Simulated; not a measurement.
# ZnCe, revPBE: a self-consistent calculation at fixed positions

Program: an electronic-structure code (development build), plane waves with its own PAW datasets. The cell is a known structure type with other elements put in, at an estimated volume. It was generated, and needn't be a real material.

## Input

Lengths are in Å, energies in eV and positions fractional. Keys for the starting density, mixing and convergence are left out.

```yaml
crystal:
  lattice:
    - [3.869057, 0.0, 0.0]
    - [0.0, 3.869057, 0.0]
    - [0.0, 0.0, 3.869057]
  atoms:
    - { symbol: Zn, position: [0.0, 0.0, 0.0] }
    - { symbol: Ce, position: [0.5, 0.5, 0.5] }
kpoints:
  mp_grid: { grid: [5, 5, 5], shift: [0.5, 0.5, 0.5] }
magnetization:
  spin_polarized: false
scf:
  occupations: { method: fermi_dirac }
  lower_state_search: "off"
hamiltonian:
  pseudopotentials: { kind: paw }
  xc: revpbe
basis:
  ecutwfc: 420
```

## Result

- Free energy: -9905.7444 eV per cell, -4952.8722 eV per atom (its zero depends on the PAW datasets)
- Energy extrapolated to zero smearing: -9905.5999 eV per cell
- Valence electrons: 24
- k-points at the start of the run: 10
- Spin: not polarised

Electrons near each atom are the smooth valence density's integral over a sphere (radii in Å: Zn 1.40, Ce 1.40). The spheres may overlap, only waves up to 11 Å⁻¹ are summed, and the values aren't ionic charges.

| Atom | Electrons |
|---|---|
| Zn 1 | 11.08 |
| Ce 2 | 9.20 |

Long-wave Fourier components of the smooth valence density, as its integral over the cell times exp(-iG·r), in electrons:

| h k l | d, Å | Re | Im |
|---|---|---|---|
| 0 0 1 | 3.869 | 3.12 | 0.00 |
| 0 1 0 | 3.869 | 3.12 | 0.00 |
| 1 0 0 | 3.869 | 3.12 | 0.00 |
| 0 1 1 | 2.736 | 11.8 | 0.00 |
| 0 1 -1 | 2.736 | 11.8 | 0.00 |
| 1 0 1 | 2.736 | 11.8 | 0.00 |
| 1 0 -1 | 2.736 | 11.8 | 0.00 |
| 1 1 0 | 2.736 | 11.8 | 0.00 |
| 1 -1 0 | 2.736 | 11.8 | 0.00 |
| 1 1 1 | 2.234 | 4.45 | 0.00 |
| 1 1 -1 | 2.234 | 4.45 | 0.00 |
| 1 -1 1 | 2.234 | 4.45 | 0.00 |
| 1 -1 -1 | 2.234 | 4.45 | 0.00 |
| 0 0 2 | 1.935 | 7.57 | 0.00 |

This state isn't known to be the ground state.
